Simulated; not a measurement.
# Te6Mo6PtRh, a composed functional: a self-consistent calculation at fixed positions

Program: an electronic-structure code (development build), plane waves with its own PAW datasets. The cell is a crystal's, with a point defect. It was generated, and needn't be a real material.

## Input

Lengths are in Å, energies in eV and positions fractional. Keys for the starting density, mixing and convergence are left out.

```yaml
crystal:
  lattice:
    - [-0.122002, 4.472814, -0.02107]
    - [8.632086, -2.46857, 0.165163]
    - [4.171647, -0.080059, -7.554113]
  atoms:
    - { symbol: Te, position: [0.936038, 0.788964, 0.617924] }
    - { symbol: Te, position: [0.127594, 0.248885, 0.349849] }
    - { symbol: Mo, position: [0.743226, 0.439252, 0.684096] }
    - { symbol: Mo, position: [0.28051, 0.58176, 0.295926] }
    - { symbol: Pt, position: [0.009957, 0.024538, 0.036091] }
    - { symbol: Mo, position: [0.901745, 0.759675, 0.334914] }
    - { symbol: Mo, position: [0.121596, 0.317073, 0.637256] }
    - { symbol: Te, position: [0.853692, 0.634185, 0.09004] }
    - { symbol: Te, position: [0.242281, 0.392805, 0.879306] }
    - { symbol: Te, position: [0.512513, 0.067731, 0.739303] }
    - { symbol: Te, position: [0.525118, 0.933944, 0.26156] }
    - { symbol: Mo, position: [0.747388, 0.341827, 0.399147] }
    - { symbol: Mo, position: [0.266076, 0.624389, 0.568774] }
    - { symbol: Rh, position: [0.49306, 0.992773, 0.503119] }
kpoints:
  mp_grid: { grid: [4, 3, 3], shift: [0.5, 0.0, 0.5] }
magnetization:
  spin_polarized: false
scf:
  occupations: { method: fermi_dirac }
  lower_state_search: "off"
hamiltonian:
  pseudopotentials: { kind: paw }
  xc: { exchange: r2scan, correlation: pbesol }
basis:
  ecutwfc: 500
```

## Result

- Free energy: -90841.6951 eV per cell, -6488.6925 eV per atom (its zero depends on the PAW datasets)
- Energy extrapolated to zero smearing: -90841.5805 eV per cell
- Valence electrons: 215
- k-points at the start of the run: 18
- Spin: not polarised

Electrons near each atom are the smooth valence density's integral over a sphere (radii in Å: Te 1.40, Mo 1.40, Pt 1.40, Rh 1.40). The spheres may overlap, only waves up to 11 Å⁻¹ are summed, and the values aren't ionic charges.

| Atom | Electrons |
|---|---|
| Te 1 | 14.51 |
| Te 2 | 14.64 |
| Mo 3 | 13.17 |
| Mo 4 | 13.01 |
| Pt 5 | 17.03 |
| Mo 6 | 13.13 |
| Mo 7 | 13.31 |
| Te 8 | 14.31 |
| Te 9 | 14.52 |
| Te 10 | 14.32 |
| Te 11 | 14.58 |
| Mo 12 | 13.30 |
| Mo 13 | 13.50 |
| Rh 14 | 16.81 |

Long-wave Fourier components of the smooth valence density, as its integral over the cell times exp(-iG·r), in electrons:

| h k l | d, Å | Re | Im |
|---|---|---|---|
| 0 0 1 | 7.628 | -43.0 | -7.16 |
| 0 1 0 | 7.570 | -1.85 | 0.29 |
| 0 1 1 | 7.362 | 25.6 | -8.97 |
| 0 1 -1 | 4.436 | -15.1 | 6.13 |
| 1 -1 0 | 4.347 | -7.65 | 4.43 |
| 0 1 2 | 4.311 | 34.3 | -0.38 |
| 0 2 1 | 4.279 | 10.9 | -5.16 |
| 1 0 0 | 4.226 | 16.2 | -5.89 |
| 1 -1 -1 | 4.000 | 25.7 | 0.39 |
| 1 0 1 | 3.934 | 19.8 | -4.72 |
| 0 0 2 | 3.814 | -6.04 | -6.62 |
| 0 2 0 | 3.785 | 12.5 | 7.85 |
| 0 2 2 | 3.681 | -12.5 | -19.5 |
| 1 -1 1 | 3.587 | 38.7 | -6.44 |

This state isn't known to be the ground state.
